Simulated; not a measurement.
# Te4B4, PBE: a self-consistent calculation at fixed positions

Program: an electronic-structure code (development build), plane waves with its own PAW datasets. The cell is a known structure type with other elements put in, at an estimated volume. It was generated, and needn't be a real material.

## Input

Lengths are in Å, energies in eV and positions fractional. Keys for the starting density, mixing and convergence are left out.

```yaml
crystal:
  lattice:
    - [5.202477, 0.0, 0.0]
    - [0.0, 5.202477, 0.0]
    - [0.0, 0.0, 5.202477]
  atoms:
    - { symbol: Te, position: [0.136, 0.136, 0.136] }
    - { symbol: Te, position: [0.364, 0.864, 0.636] }
    - { symbol: Te, position: [0.636, 0.364, 0.864] }
    - { symbol: Te, position: [0.864, 0.636, 0.364] }
    - { symbol: B, position: [0.846, 0.846, 0.846] }
    - { symbol: B, position: [0.654, 0.154, 0.346] }
    - { symbol: B, position: [0.346, 0.654, 0.154] }
    - { symbol: B, position: [0.154, 0.346, 0.654] }
kpoints:
  mp_grid: { grid: [4, 4, 4], shift: [0.5, 0.5, 0.5] }
magnetization:
  spin_polarized: false
scf:
  occupations: { method: fermi_dirac, width: 0.0256 }
  lower_state_search: "off"
hamiltonian:
  pseudopotentials: { kind: paw }
  xc: pbe
basis:
  ecutwfc: 420
```

## Result

- Free energy: -28529.1325 eV per cell, -3566.1416 eV per atom (its zero depends on the PAW datasets)
- Energy extrapolated to zero smearing: -28529.1232 eV per cell
- Valence electrons: 76
- k-points at the start of the run: 4
- Spin: not polarised

Electrons near each atom are the smooth valence density's integral over a sphere (radii in Å: Te 1.40, B 1.15). The spheres may overlap, only waves up to 11 Å⁻¹ are summed, and the values aren't ionic charges.

| Atom | Electrons |
|---|---|
| Te 1 | 14.02 |
| Te 2 | 14.02 |
| Te 3 | 14.02 |
| Te 4 | 14.02 |
| B 5 | 2.23 |
| B 6 | 2.23 |
| B 7 | 2.23 |
| B 8 | 2.23 |

Long-wave Fourier components of the smooth valence density, as its integral over the cell times exp(-iG·r), in electrons:

| h k l | d, Å | Re | Im |
|---|---|---|---|
| 0 1 1 | 3.679 | 0.00 | -18.4 |
| 0 1 -1 | 3.679 | 0.00 | -18.4 |
| 1 0 1 | 3.679 | 0.00 | -18.4 |
| 1 0 -1 | 3.679 | 0.00 | 18.4 |
| 1 1 0 | 3.679 | 0.00 | -18.4 |
| 1 -1 0 | 3.679 | 0.00 | -18.4 |
| 1 1 1 | 3.004 | 11.5 | 13.2 |
| 1 1 -1 | 3.004 | 11.5 | -13.2 |
| 1 -1 1 | 3.004 | 11.5 | -13.2 |
| 1 -1 -1 | 3.004 | 11.5 | 13.2 |
| 0 0 2 | 2.601 | -5.80 | 0.00 |
| 0 2 0 | 2.601 | -5.80 | 0.00 |
| 2 0 0 | 2.601 | -5.80 | 0.00 |
| 0 1 2 | 2.327 | 0.00 | -17.3 |

This state isn't known to be the ground state.
